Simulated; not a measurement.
# CeP2, a composed functional: a self-consistent calculation at fixed positions

Program: an electronic-structure code (development build), plane waves with its own PAW datasets. The cell is a known structure type with other elements put in, at an estimated volume. It was generated, and needn't be a real material.

## Input

Lengths are in Å, energies in eV and positions fractional. Keys for the starting density, mixing and convergence are left out.

```yaml
crystal:
  lattice:
    - [0.0, 3.194321, 3.194321]
    - [3.194321, 0.0, 3.194321]
    - [3.194321, 3.194321, 0.0]
  atoms:
    - { symbol: Ce, position: [0.0, 0.0, 0.0] }
    - { symbol: P, position: [0.25, 0.25, 0.25] }
    - { symbol: P, position: [0.75, 0.75, 0.75] }
kpoints:
  mp_grid: { grid: [5, 5, 5], shift: [0.0, 0.0, 0.0] }
magnetization:
  spin_polarized: false
scf:
  occupations: { method: tetrahedron }
  lower_state_search: "off"
hamiltonian:
  pseudopotentials: { kind: paw }
  xc: { exchange: { slater: 0.5, pbe: 0.5 }, correlation: lda }
basis:
  ecutwfc: 420
```

## Result

- Free energy: -8018.0197 eV per cell, -2672.6732 eV per atom (its zero depends on the PAW datasets)
- Valence electrons: 22
- k-points at the start of the run: 10
- Spin: not polarised

Electrons near each atom are the smooth valence density's integral over a sphere (radii in Å: Ce 1.40, P 1.39). The spheres may overlap, only waves up to 11 Å⁻¹ are summed, and the values aren't ionic charges.

| Atom | Electrons |
|---|---|
| Ce 1 | 9.58 |
| P 2 | 4.49 |
| P 3 | 4.49 |

Long-wave Fourier components of the smooth valence density, as its integral over the cell times exp(-iG·r), in electrons:

| h k l | d, Å | Re | Im |
|---|---|---|---|
| 0 0 1 | 3.688 | 6.17 | 0.00 |
| 0 1 0 | 3.688 | 6.17 | 0.00 |
| 1 0 0 | 3.688 | 6.17 | 0.00 |
| 1 1 1 | 3.688 | 6.17 | 0.00 |
| 0 1 1 | 3.194 | 0.99 | 0.00 |
| 1 0 1 | 3.194 | 0.99 | 0.00 |
| 1 1 0 | 3.194 | 0.99 | 0.00 |
| 0 1 -1 | 2.259 | 3.82 | 0.00 |
| 1 0 -1 | 2.259 | 3.82 | 0.00 |
| 1 1 2 | 2.259 | 3.82 | 0.00 |
| 1 2 1 | 2.259 | 3.82 | 0.00 |
| 1 -1 0 | 2.259 | 3.82 | 0.00 |
| 2 1 1 | 2.259 | 3.82 | 0.00 |
| 0 1 2 | 1.926 | 1.22 | 0.00 |

This state isn't known to be the ground state.
